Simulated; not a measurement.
# Mn3Rh3As3, a composed functional: a self-consistent calculation at fixed positions

Program: an electronic-structure code (development build), plane waves with its own PAW datasets. The cell matches entry 1008986 of the Crystallography Open Database, at 1.020 times its volume per atom.

## Input

Lengths are in Å, energies in eV and positions fractional. Keys for the starting density, mixing and convergence are left out.

```yaml
crystal:
  lattice:
    - [6.52411033, 0.0, 0.0]
    - [-3.26205517, 5.65004864, 0.0]
    - [0.0, 0.0, 3.73812801]
  atoms:
    - { symbol: Mn, position: [0.58, 0.0, 0.5] }
    - { symbol: Mn, position: [0.42, 0.42, 0.5] }
    - { symbol: Mn, position: [0.0, 0.58, 0.5] }
    - { symbol: Rh, position: [0.255, 0.0, 0.0] }
    - { symbol: Rh, position: [0.745, 0.745, 0.0] }
    - { symbol: Rh, position: [0.0, 0.255, 0.0] }
    - { symbol: As, position: [0.0, 0.0, 0.5] }
    - { symbol: As, position: [0.3333, 0.6667, 0.0] }
    - { symbol: As, position: [0.6667, 0.3333, 0.0] }
kpoints:
  mp_grid: { grid: [3, 3, 5], shift: [0.0, 0.0, 0.0] }
magnetization:
  spin_polarized: false
scf:
  occupations: { method: tetrahedron }
  lower_state_search: "off"
hamiltonian:
  pseudopotentials: { kind: paw }
  xc: { exchange: r2scan, correlation: pbe }
basis:
  ecutwfc: 500
```

## Result

- Free energy: -45544.0049 eV per cell, -5060.4450 eV per atom (its zero depends on the PAW datasets)
- Valence electrons: 141
- k-points at the start of the run: 12
- Spin: not polarised

Electrons near each atom are the smooth valence density's integral over a sphere (radii in Å: Mn 1.40, Rh 1.40, As 1.40). The spheres may overlap, only waves up to 11 Å⁻¹ are summed, and the values aren't ionic charges.

| Atom | Electrons |
|---|---|
| Mn 1 | 14.21 |
| Mn 2 | 14.20 |
| Mn 3 | 14.21 |
| Rh 4 | 16.44 |
| Rh 5 | 16.44 |
| Rh 6 | 16.44 |
| As 7 | 14.51 |
| As 8 | 14.41 |
| As 9 | 14.41 |

Long-wave Fourier components of the smooth valence density, as its integral over the cell times exp(-iG·r), in electrons:

| h k l | d, Å | Re | Im |
|---|---|---|---|
| 0 1 0 | 5.650 | 3.81 | 0.00 |
| 1 0 0 | 5.650 | 3.81 | 0.00 |
| 1 -1 0 | 5.650 | 3.79 | 0.00 |
| 0 0 1 | 3.738 | 13.9 | 0.00 |
| 1 1 0 | 3.262 | 6.19 | -3.94 |
| 1 -2 0 | 3.262 | 6.19 | -3.94 |
| 2 -1 0 | 3.262 | 6.19 | 3.94 |
| 0 1 1 | 3.118 | -2.21 | 0.00 |
| 0 1 -1 | 3.118 | -2.21 | 0.00 |
| 1 0 1 | 3.118 | -2.21 | 0.00 |
| 1 0 -1 | 3.118 | -2.21 | 0.00 |
| 1 -1 1 | 3.118 | -2.22 | 0.00 |
| 1 -1 -1 | 3.118 | -2.22 | 0.00 |
| 0 2 0 | 2.825 | 10.5 | 0.00 |

This state isn't known to be the ground state.
